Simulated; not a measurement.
# Pb2F2In2O2, r2SCAN0: a self-consistent calculation at fixed positions

Program: an electronic-structure code (development build), plane waves with its own PAW datasets. The cell is a known structure type with other elements put in, at an estimated volume. It was generated, and needn't be a real material.

## Input

Lengths are in Å, energies in eV and positions fractional. Keys for the starting density, mixing and convergence are left out.

```yaml
crystal:
  lattice:
    - [3.742745, 0.0, 0.0]
    - [0.0, 3.742745, 0.0]
    - [0.0, 0.0, 10.407482]
  atoms:
    - { symbol: Pb, position: [0.25, 0.25, 0.8912] }
    - { symbol: Pb, position: [0.75, 0.75, 0.1088] }
    - { symbol: F, position: [0.25, 0.25, 0.3447] }
    - { symbol: F, position: [0.75, 0.75, 0.6553] }
    - { symbol: In, position: [0.25, 0.25, 0.596] }
    - { symbol: In, position: [0.75, 0.75, 0.404] }
    - { symbol: O, position: [0.75, 0.25, 0.0] }
    - { symbol: O, position: [0.25, 0.75, 0.0] }
kpoints:
  mp_grid: { grid: [3, 3, 1], shift: [0, 0, 0] }
magnetization:
  spin_polarized: false
scf:
  occupations: { method: fermi_dirac }
hamiltonian:
  pseudopotentials: { kind: paw }
  xc: r2scan0
basis:
  ecutwfc: 500
```

## Result

The hybrid ran on the mesh above. Its free energy and density were then corrected to a 5×5×2 mesh, by adding the change that an r2SCAN run showed between the two meshes.

- Free energy: -37813.4428 eV per cell, -4726.6803 eV per atom (its zero depends on the PAW datasets)
- Valence electrons: 80
- k-points at the start of the run: 3
- Spin: not polarised

Electrons near each atom are the smooth valence density's integral over a sphere (radii in Å: Pb 1.40, F 0.96, In 1.40, O 0.95). The spheres may overlap, only waves up to 11 Å⁻¹ are summed, and the values aren't ionic charges.

| Atom | Electrons |
|---|---|
| Pb 1 | 12.18 |
| Pb 2 | 12.18 |
| F 3 | 6.71 |
| F 4 | 6.71 |
| In 5 | 11.28 |
| In 6 | 11.28 |
| O 7 | 5.84 |
| O 8 | 5.84 |

Long-wave Fourier components of the smooth valence density, as its integral over the cell times exp(-iG·r), in electrons:

| h k l | d, Å | Re | Im |
|---|---|---|---|
| 0 0 1 | 10.408 | 4.12 | 0.00 |
| 0 0 2 | 5.204 | 17.9 | 0.00 |
| 0 1 1 | 3.522 | 10.8 | 0.00 |
| 0 1 -1 | 3.522 | -10.8 | 0.00 |
| 1 0 1 | 3.522 | 10.8 | 0.00 |
| 1 0 -1 | 3.522 | -10.8 | 0.00 |
| 0 0 3 | 3.469 | 17.2 | 0.00 |
| 0 1 2 | 3.038 | 11.1 | 0.00 |
| 0 1 -2 | 3.038 | -11.1 | 0.00 |
| 1 0 2 | 3.038 | 11.1 | 0.00 |
| 1 0 -2 | 3.038 | -11.1 | 0.00 |
| 1 1 0 | 2.647 | -28.6 | 0.00 |
| 1 -1 0 | 2.647 | 28.6 | 0.00 |
| 0 0 4 | 2.602 | -20.6 | 0.00 |

This state isn't known to be the ground state.
